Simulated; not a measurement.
# Co2TbPdSi, r2SCAN: a self-consistent calculation at fixed positions

Program: an electronic-structure code (development build), plane waves with its own PAW datasets. The cell is a crystal's, with a point defect. It was generated, and needn't be a real material.

## Input

Lengths are in Å, energies in eV and positions fractional. Keys for the starting density, mixing and convergence are left out.

```yaml
crystal:
  lattice:
    - [-0.033991, 4.051804, 0.041987]
    - [4.011059, -0.033991, 0.01469]
    - [1.971616, 1.960552, -4.619315]
  atoms:
    - { symbol: Co, position: [0.753415, 0.261687, 0.499545] }
    - { symbol: Co, position: [0.245539, 0.753346, 0.485836] }
    - { symbol: Tb, position: [0.980848, 0.977917, 0.021719] }
    - { symbol: Pd, position: [0.345307, 0.340617, 0.262821] }
    - { symbol: Si, position: [0.612726, 0.633608, 0.73637] }
kpoints:
  mp_grid: { grid: [5, 5, 4], shift: [0.0, 0.5, 0.5] }
magnetization:
  spin_polarized: false
scf:
  occupations: { method: fermi_dirac }
  lower_state_search: standard
hamiltonian:
  pseudopotentials: { kind: paw }
  xc: r2scan
basis:
  ecutwfc: 500
```

## Result

- Free energy: -27839.7209 eV per cell, -5567.9442 eV per atom (its zero depends on the PAW datasets)
- Energy extrapolated to zero smearing: -27839.6171 eV per cell
- Valence electrons: 75
- k-points at the start of the run: 50
- Spin: not polarised

Electrons near each atom are the smooth valence density's integral over a sphere (radii in Å: Co 1.39, Tb 1.40, Pd 1.40, Si 1.40). The spheres may overlap, only waves up to 11 Å⁻¹ are summed, and the values aren't ionic charges.

| Atom | Electrons |
|---|---|
| Co 1 | 17.15 |
| Co 2 | 17.20 |
| Tb 3 | 16.82 |
| Pd 4 | 17.93 |
| Si 5 | 3.74 |

Long-wave Fourier components of the smooth valence density, as its integral over the cell times exp(-iG·r), in electrons:

| h k l | d, Å | Re | Im |
|---|---|---|---|
| 0 0 1 | 4.647 | -16.3 | -15.8 |
| 1 0 0 | 3.742 | 5.05 | -8.34 |
| 0 1 0 | 3.692 | 4.08 | -8.09 |
| 1 0 1 | 3.685 | 0.01 | 6.64 |
| 0 1 1 | 3.672 | 3.40 | 6.82 |
| 1 -1 0 | 2.874 | -1.35 | -1.67 |
| 1 1 1 | 2.826 | -2.07 | 4.93 |
| 1 0 -1 | 2.486 | 18.8 | -2.06 |
| 0 1 -1 | 2.461 | 17.9 | -1.65 |
| 1 -1 -1 | 2.455 | 31.6 | 10.4 |
| 0 1 2 | 2.443 | 13.8 | 5.52 |
| 1 0 2 | 2.436 | 18.9 | 5.51 |
| 1 1 0 | 2.436 | 27.8 | 9.84 |
| 1 -1 1 | 2.434 | 30.6 | -8.42 |

This state isn't known to be the ground state.
